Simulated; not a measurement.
# As4Pa2, PBE: a self-consistent calculation at fixed positions

Program: an electronic-structure code (development build), plane waves with its own PAW datasets. The cell matches entry 8000223 of the Crystallography Open Database, at 1.029 times its volume per atom.

## Input

Lengths are in Å, energies in eV and positions fractional. Keys for the starting density, mixing and convergence are left out.

```yaml
crystal:
  lattice:
    - [4.005739, 0.0, 0.0]
    - [0.0, 4.005739, 0.0]
    - [0.0, 0.0, 8.204295]
  atoms:
    - { symbol: As, position: [0.0, 0.5, 0.33] }
    - { symbol: As, position: [0.5, 0.0, 0.67] }
    - { symbol: As, position: [0.0, 0.0, 0.0] }
    - { symbol: As, position: [0.5, 0.5, 0.0] }
    - { symbol: Pa, position: [0.0, 0.5, 0.735] }
    - { symbol: Pa, position: [0.5, 0.0, 0.265] }
kpoints:
  mp_grid: { grid: [5, 5, 3], shift: [0.5, 0.5, 0.0] }
magnetization:
  spin_polarized: false
scf:
  occupations: { method: fermi_dirac }
  lower_state_search: "off"
hamiltonian:
  pseudopotentials: { kind: paw }
  xc: pbe
basis:
  ecutwfc: 420
```

## Result

- Free energy: -46725.4450 eV per cell, -7787.5742 eV per atom (its zero depends on the PAW datasets)
- Energy extrapolated to zero smearing: -46725.3806 eV per cell
- Valence electrons: 86
- k-points at the start of the run: 12
- Spin: not polarised

Electrons near each atom are the smooth valence density's integral over a sphere (radii in Å: As 1.40, Pa 1.40). The spheres may overlap, only waves up to 11 Å⁻¹ are summed, and the values aren't ionic charges.

| Atom | Electrons |
|---|---|
| As 1 | 14.24 |
| As 2 | 14.24 |
| As 3 | 14.16 |
| As 4 | 14.16 |
| Pa 5 | 9.73 |
| Pa 6 | 9.73 |

Long-wave Fourier components of the smooth valence density, as its integral over the cell times exp(-iG·r), in electrons:

| h k l | d, Å | Re | Im |
|---|---|---|---|
| 0 0 1 | 8.204 | 12.5 | 0.00 |
| 0 0 2 | 4.102 | -3.40 | 0.00 |
| 0 1 1 | 3.600 | 0.00 | 7.37 |
| 0 1 -1 | 3.600 | 0.00 | -7.37 |
| 1 0 1 | 3.600 | 0.00 | -7.37 |
| 1 0 -1 | 3.600 | 0.00 | 7.37 |
| 0 1 2 | 2.866 | 0.00 | -15.1 |
| 0 1 -2 | 2.866 | 0.00 | 15.1 |
| 1 0 2 | 2.866 | 0.00 | 15.1 |
| 1 0 -2 | 2.866 | 0.00 | -15.1 |
| 1 1 0 | 2.833 | -8.25 | 0.00 |
| 1 -1 0 | 2.833 | -8.25 | 0.00 |
| 0 0 3 | 2.735 | 39.7 | 0.00 |
| 1 1 1 | 2.677 | 28.1 | 0.00 |

This state isn't known to be the ground state.
